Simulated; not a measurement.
# As2Li2O6, a composed functional: a self-consistent calculation at fixed positions

Program: an electronic-structure code (development build), plane waves with its own PAW datasets. The cell is strained, with displaced atoms. It was generated, and needn't be a real material.

## Input

Lengths are in Å, energies in eV and positions fractional. Keys for the starting density, mixing and convergence are left out.

```yaml
crystal:
  lattice:
    - [2.357202, 4.068012, -0.01746]
    - [-2.334095, 4.054671, -0.009704]
    - [-0.015343, -2.723012, 4.629974]
  atoms:
    - { symbol: As, position: [0.323872, 0.341542, 0.004771] }
    - { symbol: As, position: [0.674592, 0.650665, 0.983327] }
    - { symbol: Li, position: [0.122029, 0.13149, 0.407895] }
    - { symbol: Li, position: [0.878387, 0.852733, 0.573127] }
    - { symbol: O, position: [0.277836, 0.561666, 0.788853] }
    - { symbol: O, position: [0.920677, 0.296777, 0.766711] }
    - { symbol: O, position: [0.530858, 0.947908, 0.766009] }
    - { symbol: O, position: [0.721172, 0.420432, 0.217216] }
    - { symbol: O, position: [0.080519, 0.69319, 0.210737] }
    - { symbol: O, position: [0.444644, 0.070366, 0.210117] }
kpoints:
  mp_grid: { grid: [5, 5, 4], shift: [0.0, 0.5, 0.0] }
magnetization:
  spin_polarized: false
scf:
  occupations: { method: fermi_dirac, width: 0.0296 }
  lower_state_search: "off"
hamiltonian:
  pseudopotentials: { kind: paw }
  xc: { exchange: rpw86, correlation: vwn5 }
basis:
  ecutwfc: 420
```

## Result

- Free energy: -13753.2975 eV per cell, -1375.3298 eV per atom (its zero depends on the PAW datasets)
- Energy extrapolated to zero smearing: -13753.2975 eV per cell
- Valence electrons: 72
- k-points at the start of the run: 51
- Spin: not polarised

Electrons near each atom are the smooth valence density's integral over a sphere (radii in Å: As 1.40, Li 1.40, O 0.95). The spheres may overlap, only waves up to 11 Å⁻¹ are summed, and the values aren't ionic charges.

| Atom | Electrons |
|---|---|
| As 1 | 17.24 |
| As 2 | 16.34 |
| Li 3 | 3.76 |
| Li 4 | 3.52 |
| O 5 | 5.94 |
| O 6 | 5.96 |
| O 7 | 5.88 |
| O 8 | 5.88 |
| O 9 | 6.00 |
| O 10 | 5.91 |

Long-wave Fourier components of the smooth valence density, as the integral over the cell of the density times exp(-iG·r), in electrons:

| h k l | d, Å | Re | Im |
|---|---|---|---|
| 0 0 1 | 4.621 | 26.1 | 0.90 |
| 1 1 -1 | 3.904 | -12.8 | 1.41 |
| 1 0 0 | 3.901 | -9.75 | -0.84 |
| 0 1 0 | 3.889 | -12.9 | -1.36 |
| 1 0 -1 | 3.521 | -12.2 | -0.33 |
| 0 1 -1 | 3.499 | -13.8 | -0.01 |
| 1 1 0 | 3.494 | -12.8 | -0.14 |
| 1 1 -2 | 2.645 | -12.1 | 0.07 |
| 0 1 1 | 2.633 | -14.0 | -0.52 |
| 1 0 1 | 2.631 | -11.1 | -1.44 |
| 2 1 -1 | 2.351 | 10.9 | -0.19 |
| 1 -1 0 | 2.346 | 6.25 | -1.00 |
| 1 2 -1 | 2.339 | 9.99 | 0.25 |
| 0 0 2 | 2.310 | -2.37 | -0.33 |

This state isn't known to be the ground state.
